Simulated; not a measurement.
# Os2P4, PBE: a self-consistent calculation at fixed positions

Program: an electronic-structure code (development build), plane waves with its own PAW datasets. The cell is a known structure type with other elements put in, then strained and with its atoms displaced. It was generated, and needn't be a real material.

## Input

Lengths are in Å, energies in eV and positions fractional. Keys for the starting density, mixing and convergence are left out.

```yaml
crystal:
  lattice:
    - [5.146187, -0.003453, -0.001595]
    - [-0.003944, 5.861477, 0.001439]
    - [-0.000883, 0.000698, 2.843533]
  atoms:
    - { symbol: Os, position: [0.989039, 0.025777, 0.962215] }
    - { symbol: Os, position: [0.496741, 0.503674, 0.513668] }
    - { symbol: P, position: [0.205951, 0.342122, 0.958359] }
    - { symbol: P, position: [0.806332, 0.646278, 0.965408] }
    - { symbol: P, position: [0.657124, 0.134533, 0.489314] }
    - { symbol: P, position: [0.329722, 0.878978, 0.528308] }
kpoints:
  mp_grid: { grid: [4, 3, 6], shift: [0.5, 0.5, 0.5] }
magnetization:
  spin_polarized: false
scf:
  occupations: { method: cold, width: 0.0201 }
  lower_state_search: "off"
hamiltonian:
  pseudopotentials: { kind: paw }
  xc: pbe
basis:
  ecutwfc: 420
```

## Result

- Free energy: -25793.2799 eV per cell, -4298.8800 eV per atom (its zero depends on the PAW datasets)
- Energy extrapolated to zero smearing: -25793.2799 eV per cell
- Valence electrons: 52
- k-points at the start of the run: 36
- Spin: not polarised

Electrons near each atom are the smooth valence density's integral over a sphere (radii in Å: Os 1.40, P 1.39). The spheres may overlap, only waves up to 11 Å⁻¹ are summed, and the values aren't ionic charges.

| Atom | Electrons |
|---|---|
| Os 1 | 15.57 |
| Os 2 | 15.69 |
| P 3 | 5.41 |
| P 4 | 5.03 |
| P 5 | 5.27 |
| P 6 | 5.01 |

Long-wave Fourier components of the smooth valence density, as the integral over the cell of the density times exp(-iG·r), in electrons:

| h k l | d, Å | Re | Im |
|---|---|---|---|
| 0 1 0 | 5.862 | 0.63 | -2.27 |
| 1 0 0 | 5.146 | -1.39 | 0.42 |
| 1 -1 0 | 3.870 | 20.1 | 2.42 |
| 1 1 0 | 3.865 | 18.7 | -1.07 |
| 0 2 0 | 2.931 | 16.0 | -3.32 |
| 0 0 1 | 2.844 | -0.27 | 3.77 |
| 2 0 0 | 2.573 | 12.1 | 1.37 |
| 0 1 1 | 2.559 | 12.1 | -0.42 |
| 0 1 -1 | 2.558 | 11.8 | -2.19 |
| 1 -2 0 | 2.548 | -4.52 | 2.44 |
| 1 2 0 | 2.545 | 3.35 | -1.76 |
| 1 0 -1 | 2.490 | 16.1 | -0.54 |
| 1 0 1 | 2.488 | 16.4 | 1.84 |
| 2 -1 0 | 2.357 | 1.82 | 1.42 |

This state isn't known to be the ground state.
